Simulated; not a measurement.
# ThAg2, a composed functional: a self-consistent calculation at fixed positions

Program: an electronic-structure code (development build), plane waves with its own PAW datasets. The cell matches entry 1509724 of the Crystallography Open Database, at 0.961 times its volume per atom.

## Input

Lengths are in Å, energies in eV and positions fractional. Keys for the starting density, mixing and convergence are left out.

```yaml
crystal:
  lattice:
    - [4.77276293, 0.0, 0.0]
    - [-2.38638147, 4.13332913, 0.0]
    - [0.0, 0.0, 3.3094577]
  atoms:
    - { symbol: Th, position: [0.0, 0.0, 0.0] }
    - { symbol: Ag, position: [0.3333, 0.6667, 0.5] }
    - { symbol: Ag, position: [0.6666, 0.3333, 0.5] }
kpoints:
  mp_grid: { grid: [4, 4, 5], shift: [0.0, 0.0, 0.5] }
magnetization:
  spin_polarized: false
scf:
  occupations: { method: fermi_dirac, width: 0.049 }
  lower_state_search: "off"
hamiltonian:
  pseudopotentials: { kind: paw }
  xc: { exchange: { b88: 0.8, rpw86: 0.2 }, correlation: lyp }
basis:
  ecutwfc: 420
```

## Result

- Free energy: -28497.4976 eV per cell, -9499.1659 eV per atom (its zero depends on the PAW datasets)
- Energy extrapolated to zero smearing: -28497.4762 eV per cell
- Valence electrons: 50
- k-points at the start of the run: 21
- Spin: not polarised

Electrons near each atom are the smooth valence density's integral over a sphere (radii in Å: Th 1.40, Ag 1.40). The spheres may overlap, only waves up to 11 Å⁻¹ are summed, and the values aren't ionic charges.

| Atom | Electrons |
|---|---|
| Th 1 | 8.62 |
| Ag 2 | 18.28 |
| Ag 3 | 18.28 |

Long-wave Fourier components of the smooth valence density, as its integral over the cell times exp(-iG·r), in electrons:

| h k l | d, Å | Re | Im |
|---|---|---|---|
| 1 0 0 | 4.133 | -8.79 | 0.00 |
| 1 -1 0 | 4.133 | -8.79 | 0.00 |
| 0 1 0 | 4.133 | -8.79 | 0.00 |
| 0 0 1 | 3.309 | -22.6 | 0.00 |
| 1 0 1 | 2.583 | 13.8 | 0.00 |
| 1 0 -1 | 2.583 | 13.8 | 0.00 |
| 1 -1 1 | 2.583 | 13.8 | 0.00 |
| 1 -1 -1 | 2.583 | 13.8 | 0.00 |
| 0 1 1 | 2.583 | 13.8 | 0.00 |
| 0 1 -1 | 2.583 | 13.8 | 0.00 |
| 2 -1 0 | 2.386 | 22.7 | 0.01 |
| 1 1 0 | 2.386 | 22.7 | 0.01 |
| 1 -2 0 | 2.386 | 22.7 | 0.01 |
| 2 0 0 | 2.067 | -7.45 | -0.01 |

This state isn't known to be the ground state.
